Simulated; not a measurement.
# TbP, PBE: a self-consistent calculation at fixed positions

Program: an electronic-structure code (development build), plane waves with its own PAW datasets. The cell is strained, with displaced atoms. It was generated, and needn't be a real material.

## Input

Lengths are in Å, energies in eV and positions fractional. Keys for the starting density, mixing and convergence are left out.

```yaml
crystal:
  lattice:
    - [-0.017242, 2.87426, 2.877011]
    - [2.847177, 0.008885, 2.850883]
    - [2.866172, 2.867128, -0.01011]
  atoms:
    - { symbol: Tb, position: [0.984483, 0.95638, 0.02308] }
    - { symbol: P, position: [0.495945, 0.461406, 0.517154] }
kpoints:
  mp_grid: { grid: [5, 6, 5], shift: [0.0, 0.0, 0.5] }
magnetization:
  spin_polarized: false
scf:
  occupations: { method: fermi_dirac }
  lower_state_search: "off"
hamiltonian:
  pseudopotentials: { kind: paw }
  xc: pbe
basis:
  ecutwfc: 420
```

## Result

- Free energy: -10697.2235 eV per cell, -5348.6118 eV per atom (its zero depends on the PAW datasets)
- Energy extrapolated to zero smearing: -10696.8195 eV per cell
- Valence electrons: 24
- k-points at the start of the run: 76
- Spin: not polarised

Electrons near each atom are the smooth valence density's integral over a sphere (radii in Å: Tb 1.40, P 1.39). The spheres may overlap, only waves up to 11 Å⁻¹ are summed, and the values aren't ionic charges.

| Atom | Electrons |
|---|---|
| Tb 1 | 16.84 |
| P 2 | 4.53 |

Long-wave Fourier components of the smooth valence density, as its integral over the cell times exp(-iG·r), in electrons:

| h k l | d, Å | Re | Im |
|---|---|---|---|
| 1 0 0 | 3.330 | 10.2 | 1.17 |
| 0 0 1 | 3.319 | 10.1 | -1.56 |
| 1 1 1 | 3.303 | 9.93 | 2.44 |
| 0 1 0 | 3.289 | 9.80 | 2.83 |
| 1 1 0 | 2.869 | 12.0 | 4.49 |
| 1 0 1 | 2.866 | 12.8 | -0.67 |
| 0 1 1 | 2.865 | 12.7 | 1.66 |
| 1 0 -1 | 2.040 | 8.00 | 1.94 |
| 2 1 1 | 2.033 | 7.78 | 2.56 |
| 1 1 2 | 2.027 | 8.13 | 0.66 |
| 1 -1 0 | 2.026 | 8.02 | -1.44 |
| 0 1 -1 | 2.022 | 7.43 | 3.29 |
| 1 2 1 | 2.015 | 7.10 | 3.85 |
| 2 1 0 | 1.738 | 5.62 | 2.84 |

This state isn't known to be the ground state.
